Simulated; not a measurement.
# Ti4Zr5Ga6, PBE: a self-consistent calculation at fixed positions

Program: an electronic-structure code (development build), plane waves with its own PAW datasets. The cell is a crystal's, with a point defect. It was generated, and needn't be a real material.

## Input

Lengths are in Å, energies in eV and positions fractional. Keys for the starting density, mixing and convergence are left out.

```yaml
crystal:
  lattice:
    - [7.823048, 0.010249, 0.004062]
    - [-3.902648, 6.699777, -0.037017]
    - [0.002825, -0.028097, 5.539607]
  atoms:
    - { symbol: Ti, position: [0.327361, 0.668185, 0.99167] }
    - { symbol: Ti, position: [0.666302, 0.334683, 0.51279] }
    - { symbol: Ti, position: [0.66134, 0.328911, 0.994327] }
    - { symbol: Ti, position: [0.3268, 0.660778, 0.491995] }
    - { symbol: Zr, position: [0.231528, 0.001422, 0.247081] }
    - { symbol: Zr, position: [0.231331, 0.235603, 0.74479] }
    - { symbol: Zr, position: [0.00382, 0.24189, 0.233481] }
    - { symbol: Zr, position: [0.763345, 0.777826, 0.247045] }
    - { symbol: Zr, position: [0.006094, 0.77427, 0.758623] }
    - { symbol: Ga, position: [0.615444, 0.990988, 0.25333] }
    - { symbol: Ga, position: [0.609349, 0.613949, 0.747601] }
    - { symbol: Ga, position: [0.009335, 0.622539, 0.251047] }
    - { symbol: Ga, position: [0.401762, 0.003458, 0.742225] }
    - { symbol: Ga, position: [0.382319, 0.385336, 0.265395] }
    - { symbol: Ga, position: [0.988788, 0.376307, 0.758097] }
kpoints:
  mp_grid: { grid: [3, 3, 3], shift: [0.0, 0.5, 0.0] }
magnetization:
  spin_polarized: false
scf:
  occupations: { method: fermi_dirac }
  lower_state_search: "off"
hamiltonian:
  pseudopotentials: { kind: paw }
  xc: pbe
basis:
  ecutwfc: 420
```

## Result

- Free energy: -53619.8417 eV per cell, -3574.6561 eV per atom (its zero depends on the PAW datasets)
- Energy extrapolated to zero smearing: -53619.5627 eV per cell
- Valence electrons: 186
- k-points at the start of the run: 14
- Spin: not polarised

Electrons near each atom are the smooth valence density's integral over a sphere (radii in Å: Ti 1.40, Zr 1.40, Ga 1.40). The spheres may overlap, only waves up to 11 Å⁻¹ are summed, and the values aren't ionic charges.

| Atom | Electrons |
|---|---|
| Ti 1 | 10.83 |
| Ti 2 | 10.84 |
| Ti 3 | 10.81 |
| Ti 4 | 10.87 |
| Zr 5 | 10.14 |
| Zr 6 | 10.05 |
| Zr 7 | 10.08 |
| Zr 8 | 10.08 |
| Zr 9 | 10.02 |
| Ga 10 | 12.35 |
| Ga 11 | 12.24 |
| Ga 12 | 12.40 |
| Ga 13 | 12.32 |
| Ga 14 | 12.43 |
| Ga 15 | 12.27 |

Long-wave Fourier components of the smooth valence density, as its integral over the cell times exp(-iG·r), in electrons:

| h k l | d, Å | Re | Im |
|---|---|---|---|
| 1 0 0 | 6.765 | -10.2 | -10.7 |
| 1 -1 0 | 6.749 | -10.4 | -7.44 |
| 0 1 0 | 6.705 | -17.6 | -0.26 |
| 0 0 1 | 5.539 | -0.02 | -8.23 |
| 1 0 -1 | 4.295 | -2.26 | 3.31 |
| 1 -1 1 | 4.295 | 8.07 | -1.65 |
| 0 1 -1 | 4.292 | -1.86 | 8.76 |
| 1 0 1 | 4.277 | 8.21 | -1.47 |
| 1 -1 -1 | 4.269 | -10.7 | 2.82 |
| 0 1 1 | 4.249 | 3.29 | -8.33 |
| 2 -1 0 | 3.912 | 1.34 | -1.59 |
| 1 1 0 | 3.885 | -5.22 | -5.27 |
| 1 -2 0 | 3.877 | -5.36 | -7.07 |
| 2 0 0 | 3.382 | 3.25 | -4.00 |

This state isn't known to be the ground state.
